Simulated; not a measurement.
# Sb2Be2Na2, a composed functional: a self-consistent calculation at fixed positions

Program: an electronic-structure code (development build), plane waves with its own PAW datasets. The cell is a known structure type with other elements put in, at an estimated volume, with no exact symmetry. It was generated, and needn't be a real material.

## Input

Lengths are in Å, energies in eV and positions fractional. Keys for the starting density, mixing and convergence are left out.

```yaml
crystal:
  lattice:
    - [4.15113344, 0.00545777, -0.00127935]
    - [-2.07084015, 3.57626842, 0.00365797]
    - [-0.0028773, 0.00783739, 9.30098502]
  atoms:
    - { symbol: Sb, position: [0.317412, 0.655824, 0.248155] }
    - { symbol: Sb, position: [0.664399, 0.331103, 0.752183] }
    - { symbol: Be, position: [0.334348, 0.648557, 0.749863] }
    - { symbol: Be, position: [0.673673, 0.327111, 0.246789] }
    - { symbol: Na, position: [0.020505, 0.01582, 0.002125] }
    - { symbol: Na, position: [0.994403, 0.982013, 0.500392] }
kpoints:
  mp_grid: { grid: [5, 5, 2], shift: [0.0, 0.5, 0.0] }
magnetization:
  spin_polarized: false
scf:
  occupations: { method: fermi_dirac }
  lower_state_search: "off"
hamiltonian:
  pseudopotentials: { kind: paw }
  xc:
    exchange: { pbe: { weight: 1.0, kappa: 0.995, mu: 0.2744 } }
    correlation: pbe
basis:
  ecutwfc: 420
```

## Result

- Free energy: -16250.8319 eV per cell, -2708.4720 eV per atom (its zero depends on the PAW datasets)
- Energy extrapolated to zero smearing: -16250.8316 eV per cell
- Valence electrons: 52
- k-points at the start of the run: 26
- Spin: not polarised

Electrons near each atom are the smooth valence density's integral over a sphere (radii in Å: Sb 1.40, Be 1.31, Na 1.40). The spheres may overlap, only waves up to 11 Å⁻¹ are summed, and the values aren't ionic charges.

| Atom | Electrons |
|---|---|
| Sb 1 | 13.33 |
| Sb 2 | 13.33 |
| Be 3 | 1.88 |
| Be 4 | 1.88 |
| Na 5 | 8.23 |
| Na 6 | 8.22 |

Long-wave Fourier components of the smooth valence density, as the integral over the cell of the density times exp(-iG·r), in electrons:

| h k l | d, Å | Re | Im |
|---|---|---|---|
| 0 0 1 | 9.301 | 0.39 | -0.09 |
| 0 0 2 | 4.651 | -10.8 | -0.24 |
| 1 0 0 | 3.595 | 3.85 | -1.19 |
| 1 -1 0 | 3.587 | 2.84 | -0.86 |
| 0 1 0 | 3.579 | 2.53 | -0.41 |
| 1 0 1 | 3.354 | -16.2 | -2.21 |
| 1 0 -1 | 3.353 | 15.9 | -0.02 |
| 1 -1 -1 | 3.348 | -15.6 | -0.02 |
| 1 -1 1 | 3.345 | 15.4 | 0.63 |
| 0 1 1 | 3.342 | 15.2 | -0.99 |
| 0 1 -1 | 3.338 | -15.5 | -2.02 |
| 0 0 3 | 3.100 | -0.73 | -0.22 |
| 1 0 2 | 2.845 | 20.9 | -0.41 |
| 1 0 -2 | 2.844 | 21.6 | 0.07 |

This state isn't known to be the ground state.
